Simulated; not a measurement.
# PtCl2, PBE0: a self-consistent calculation at fixed positions

Program: an electronic-structure code (development build), plane waves with its own PAW datasets. The cell is a known structure type with other elements put in, then strained and with its atoms displaced. It was generated, and needn't be a real material.

## Input

Lengths are in Å, energies in eV and positions fractional. Keys for the starting density, mixing and convergence are left out.

```yaml
crystal:
  lattice:
    - [3.789064, 0.016989, -0.02696]
    - [-1.87982, 3.301498, 0.041592]
    - [-0.038264, 0.04607, 5.504375]
  atoms:
    - { symbol: Pt, position: [0.012729, 0.985762, 0.044046] }
    - { symbol: Cl, position: [0.272797, 0.605918, 0.258902] }
    - { symbol: Cl, position: [0.690073, 0.383671, 0.708457] }
kpoints:
  mp_grid: { grid: [4, 4, 2], shift: [0, 0, 0] }
magnetization:
  spin_polarized: false
scf:
  occupations: { method: fermi_dirac }
hamiltonian:
  pseudopotentials: { kind: paw }
  xc: pbe0
basis:
  ecutwfc: 420
```

## Result

The hybrid ran on the mesh above. Its free energy and density were then corrected to a 5×5×3 mesh, by adding the change that a PBE run showed between the two meshes.

- Free energy: -14682.2236 eV per cell, -4894.0745 eV per atom (its zero depends on the PAW datasets)
- Valence electrons: 32
- k-points at the start of the run: 20
- Spin: not polarised

Electrons near each atom are the smooth valence density's integral over a sphere (radii in Å: Pt 1.40, Cl 1.28). The spheres may overlap, only waves up to 11 Å⁻¹ are summed, and the values aren't ionic charges.

| Atom | Electrons |
|---|---|
| Pt 1 | 16.63 |
| Cl 2 | 6.24 |
| Cl 3 | 6.09 |

Long-wave Fourier components of the smooth valence density, as its integral over the cell times exp(-iG·r), in electrons:

| h k l | d, Å | Re | Im |
|---|---|---|---|
| 0 0 1 | 5.503 | 12.8 | -4.23 |
| 0 1 0 | 3.309 | 5.67 | 0.85 |
| 1 0 0 | 3.301 | 9.63 | -1.14 |
| 1 -1 0 | 3.275 | 8.21 | -2.26 |
| 0 1 1 | 2.858 | 15.1 | -1.35 |
| 1 -1 -1 | 2.840 | 4.93 | 1.21 |
| 1 0 -1 | 2.836 | 16.1 | 2.08 |
| 1 0 1 | 2.826 | 3.91 | -4.94 |
| 0 1 -1 | 2.815 | 6.26 | 3.87 |
| 1 -1 1 | 2.789 | 14.9 | -3.34 |
| 0 0 2 | 2.752 | 2.80 | -6.53 |
| 0 1 2 | 2.134 | 8.28 | -2.87 |
| 1 -1 -2 | 2.129 | 8.88 | 2.44 |
| 1 0 -2 | 2.118 | 5.99 | 3.17 |

This state isn't known to be the ground state.
